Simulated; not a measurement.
# Pd2In6, BLYP: a self-consistent calculation at fixed positions

Program: an electronic-structure code (development build), plane waves with its own PAW datasets. The cell is a known structure type with other elements put in, at an estimated volume. It was generated, and needn't be a real material.

## Input

Lengths are in Å, energies in eV and positions fractional. Keys for the starting density, mixing and convergence are left out.

```yaml
crystal:
  lattice:
    - [3.514732, 0.0, 0.0]
    - [1.757366, -5.015902, 0.0]
    - [0.0, 0.0, -9.256431]
  atoms:
    - { symbol: Pd, position: [0.2357, 0.5286, 0.636] }
    - { symbol: Pd, position: [0.7643, 0.4714, 0.136] }
    - { symbol: In, position: [0.636, 0.728, 0.419] }
    - { symbol: In, position: [0.364, 0.272, 0.919] }
    - { symbol: In, position: [0.9507, 0.0986, 0.642] }
    - { symbol: In, position: [0.0493, 0.9014, 0.142] }
    - { symbol: In, position: [0.6329, 0.7342, 0.841] }
    - { symbol: In, position: [0.3671, 0.2658, 0.341] }
kpoints:
  mp_grid: { grid: [5, 4, 2], shift: [0.0, 0.5, 0.0] }
magnetization:
  spin_polarized: false
scf:
  occupations: { method: fermi_dirac, width: 0.1482 }
  lower_state_search: "off"
hamiltonian:
  pseudopotentials: { kind: paw }
  xc: blyp
basis:
  ecutwfc: 420
```

## Result

- Free energy: -47658.5631 eV per cell, -5957.3204 eV per atom (its zero depends on the PAW datasets)
- Energy extrapolated to zero smearing: -47658.4661 eV per cell
- Valence electrons: 114
- k-points at the start of the run: 20
- Spin: not polarised

Electrons near each atom are the smooth valence density's integral over a sphere (radii in Å: Pd 1.40, In 1.40). The spheres may overlap, only waves up to 11 Å⁻¹ are summed, and the values aren't ionic charges.

| Atom | Electrons |
|---|---|
| Pd 1 | 17.38 |
| Pd 2 | 17.38 |
| In 3 | 11.59 |
| In 4 | 11.59 |
| In 5 | 11.53 |
| In 6 | 11.53 |
| In 7 | 11.61 |
| In 8 | 11.61 |

Long-wave Fourier components of the smooth valence density, as its integral over the cell times exp(-iG·r), in electrons:

| h k l | d, Å | Re | Im |
|---|---|---|---|
| 0 1 0 | 5.016 | -18.1 | 0.00 |
| 0 0 2 | 4.628 | -6.13 | -13.7 |
| 0 1 1 | 4.410 | -2.04 | -2.70 |
| 0 1 -1 | 4.410 | 2.04 | -2.70 |
| 0 1 2 | 3.401 | 0.07 | 8.19 |
| 0 1 -2 | 3.401 | 0.07 | -8.19 |
| 1 0 0 | 3.317 | -3.99 | 0.00 |
| 1 1 0 | 3.317 | -3.99 | 0.00 |
| 1 0 1 | 3.123 | 10.4 | 8.75 |
| 1 0 -1 | 3.123 | -10.4 | 8.75 |
| 1 1 1 | 3.123 | -10.4 | -8.75 |
| 1 1 -1 | 3.123 | 10.4 | -8.75 |
| 1 0 2 | 2.696 | -3.95 | -30.7 |
| 1 0 -2 | 2.696 | -3.95 | 30.7 |

This state isn't known to be the ground state.
